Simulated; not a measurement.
# Ag4Ti4, r2SCAN +U: a self-consistent calculation at fixed positions

Program: an electronic-structure code (development build), plane waves with its own PAW datasets. The cell is strained, with displaced atoms. It was generated, and needn't be a real material.

## Input

Lengths are in Å, energies in eV and positions fractional. Keys for the starting density, mixing and convergence are left out.

```yaml
crystal:
  lattice:
    - [2.962481, 3.149724, -3.924959]
    - [-2.91122, 3.044782, 3.886748]
    - [2.960214, -0.001211, 3.922483]
  atoms:
    - { symbol: Ag, position: [0.986999, 0.00746, 0.996928] }
    - { symbol: Ag, position: [0.475928, 0.483986, 0.015983] }
    - { symbol: Ag, position: [0.715622, 0.267815, 0.480126] }
    - { symbol: Ag, position: [0.255673, 0.813319, 0.490957] }
    - { symbol: Ti, position: [0.262366, 0.240479, 0.547659] }
    - { symbol: Ti, position: [0.747735, 0.770582, 0.484695] }
    - { symbol: Ti, position: [0.47867, 0.943687, 0.922497] }
    - { symbol: Ti, position: [0.993035, 0.508958, 0.016963] }
kpoints:
  mp_grid: { grid: [4, 4, 4], shift: [0.5, 0.5, 0.5] }
magnetization:
  spin_polarized: false
scf:
  occupations: { method: gaussian, width: 0.1239 }
  lower_state_search: "off"
hamiltonian:
  pseudopotentials: { kind: paw }
  xc: r2scan
  hubbard:
    projectors: all-electron-ortho-atomic
    sites: [{ species: Ti, l: d, u_eff: 4.39 }]
basis:
  ecutwfc: 500
```

## Result

- Free energy: -40414.7165 eV per cell, -5051.8396 eV per atom (its zero depends on the PAW datasets)
- Energy extrapolated to zero smearing: -40414.7029 eV per cell
- Valence electrons: 124
- k-points at the start of the run: 32
- Spin: not polarised

Electrons near each atom are the smooth valence density's integral over a sphere (radii in Å: Ag 1.40, Ti 1.40). The spheres may overlap, only waves up to 11 Å⁻¹ are summed, and the values aren't ionic charges.

| Atom | Electrons |
|---|---|
| Ag 1 | 18.30 |
| Ag 2 | 18.34 |
| Ag 3 | 18.32 |
| Ag 4 | 18.45 |
| Ti 5 | 10.81 |
| Ti 6 | 10.66 |
| Ti 7 | 10.96 |
| Ti 8 | 10.60 |

Eigenvalues of the Hubbard occupation matrices (for one spin):

- Ti 5 3d: 0.09 0.12 0.12 0.25 0.80
- Ti 6 3d: 0.07 0.10 0.12 0.21 0.86
- Ti 7 3d: 0.09 0.13 0.19 0.21 0.77
- Ti 8 3d: 0.10 0.10 0.12 0.13 0.88

Long-wave Fourier components of the smooth valence density, as its integral over the cell times exp(-iG·r), in electrons:

| h k l | d, Å | Re | Im |
|---|---|---|---|
| 1 0 0 | 5.222 | -4.87 | -2.41 |
| 0 1 0 | 5.120 | 5.88 | 0.29 |
| 0 0 1 | 4.723 | -0.62 | 1.20 |
| 1 -1 0 | 4.696 | 1.87 | -6.76 |
| 1 -1 -1 | 3.914 | 25.4 | 13.3 |
| 1 0 -1 | 3.795 | 0.85 | 1.35 |
| 0 1 1 | 3.776 | -6.05 | 8.00 |
| 1 0 1 | 3.270 | 9.23 | -3.97 |
| 0 1 -1 | 3.231 | -6.87 | -4.20 |
| 1 1 0 | 3.097 | 21.5 | -2.79 |
| 1 -1 1 | 2.948 | 20.4 | 11.2 |
| 2 -1 0 | 2.818 | -0.11 | -0.15 |
| 1 -2 0 | 2.770 | 0.98 | 5.12 |
| 2 -1 -1 | 2.734 | -2.35 | -7.29 |

A later search on this cell and these settings reached a lower state, so the state above isn't the ground state.
